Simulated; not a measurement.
# Tl2Ba3Cl2O5, PBE: a self-consistent calculation at fixed positions

Program: an electronic-structure code (development build), plane waves with its own PAW datasets. The cell is strained, with displaced atoms. It was generated, and needn't be a real material.

## Input

Lengths are in Å, energies in eV and positions fractional. Keys for the starting density, mixing and convergence are left out.

```yaml
crystal:
  lattice:
    - [-0.055871, 4.32373, -0.004635]
    - [4.421049, -0.055871, -0.173782]
    - [2.689304, 2.147444, -12.290816]
  atoms:
    - { symbol: Tl, position: [0.596362, 0.562113, 0.827966] }
    - { symbol: Tl, position: [0.404401, 0.400108, 0.166366] }
    - { symbol: Ba, position: [0.992542, 0.998555, 0.999267] }
    - { symbol: Ba, position: [0.1386, 0.169679, 0.669498] }
    - { symbol: Ba, position: [0.8317, 0.805509, 0.334093] }
    - { symbol: Cl, position: [0.722242, 0.704505, 0.580508] }
    - { symbol: Cl, position: [0.262153, 0.310968, 0.416948] }
    - { symbol: O, position: [0.49799, 0.535515, 0.994177] }
    - { symbol: O, position: [0.592567, 0.102072, 0.817731] }
    - { symbol: O, position: [0.05733, 0.586329, 0.817267] }
    - { symbol: O, position: [0.412339, 0.894178, 0.177338] }
    - { symbol: O, position: [0.934584, 0.400659, 0.185289] }
kpoints:
  mp_grid: { grid: [4, 4, 2], shift: [0.5, 0.0, 0.5] }
magnetization:
  spin_polarized: false
scf:
  occupations: { method: fermi_dirac }
  lower_state_search: "off"
hamiltonian:
  pseudopotentials: { kind: paw }
  xc: pbe
basis:
  ecutwfc: 420
```

## Result

- Free energy: -45740.8453 eV per cell, -3811.7371 eV per atom (its zero depends on the PAW datasets)
- Energy extrapolated to zero smearing: -45740.8274 eV per cell
- Valence electrons: 100
- k-points at the start of the run: 16
- Spin: not polarised

Electrons near each atom are the smooth valence density's integral over a sphere (radii in Å: Tl 1.40, Ba 1.40, Cl 1.28, O 0.95). The spheres may overlap, only waves up to 11 Å⁻¹ are summed, and the values aren't ionic charges.

| Atom | Electrons |
|---|---|
| Tl 1 | 11.67 |
| Tl 2 | 11.56 |
| Ba 3 | 7.31 |
| Ba 4 | 7.37 |
| Ba 5 | 7.37 |
| Cl 6 | 6.26 |
| Cl 7 | 6.27 |
| O 8 | 5.67 |
| O 9 | 5.61 |
| O 10 | 5.65 |
| O 11 | 5.59 |
| O 12 | 5.63 |

Long-wave Fourier components of the smooth valence density, as its integral over the cell times exp(-iG·r), in electrons:

| h k l | d, Å | Re | Im |
|---|---|---|---|
| 0 0 1 | 12.172 | 16.3 | 0.52 |
| 0 0 2 | 6.086 | -14.7 | 0.24 |
| 0 1 1 | 4.401 | -9.74 | -0.56 |
| 0 1 0 | 4.278 | -14.6 | -0.38 |
| 1 0 1 | 4.259 | -16.5 | 0.08 |
| 1 0 0 | 4.253 | -8.84 | 1.15 |
| 0 0 3 | 4.057 | -17.0 | -0.90 |
| 0 1 2 | 4.012 | -2.11 | 0.26 |
| 1 0 2 | 3.821 | -5.86 | -0.43 |
| 1 0 -1 | 3.809 | -1.34 | -0.53 |
| 0 1 -1 | 3.749 | -3.24 | 0.20 |
| 0 1 3 | 3.408 | 9.03 | 3.03 |
| 1 0 3 | 3.239 | 7.91 | 0.28 |
| 1 0 -2 | 3.227 | 9.14 | -0.73 |

This state isn't known to be the ground state.
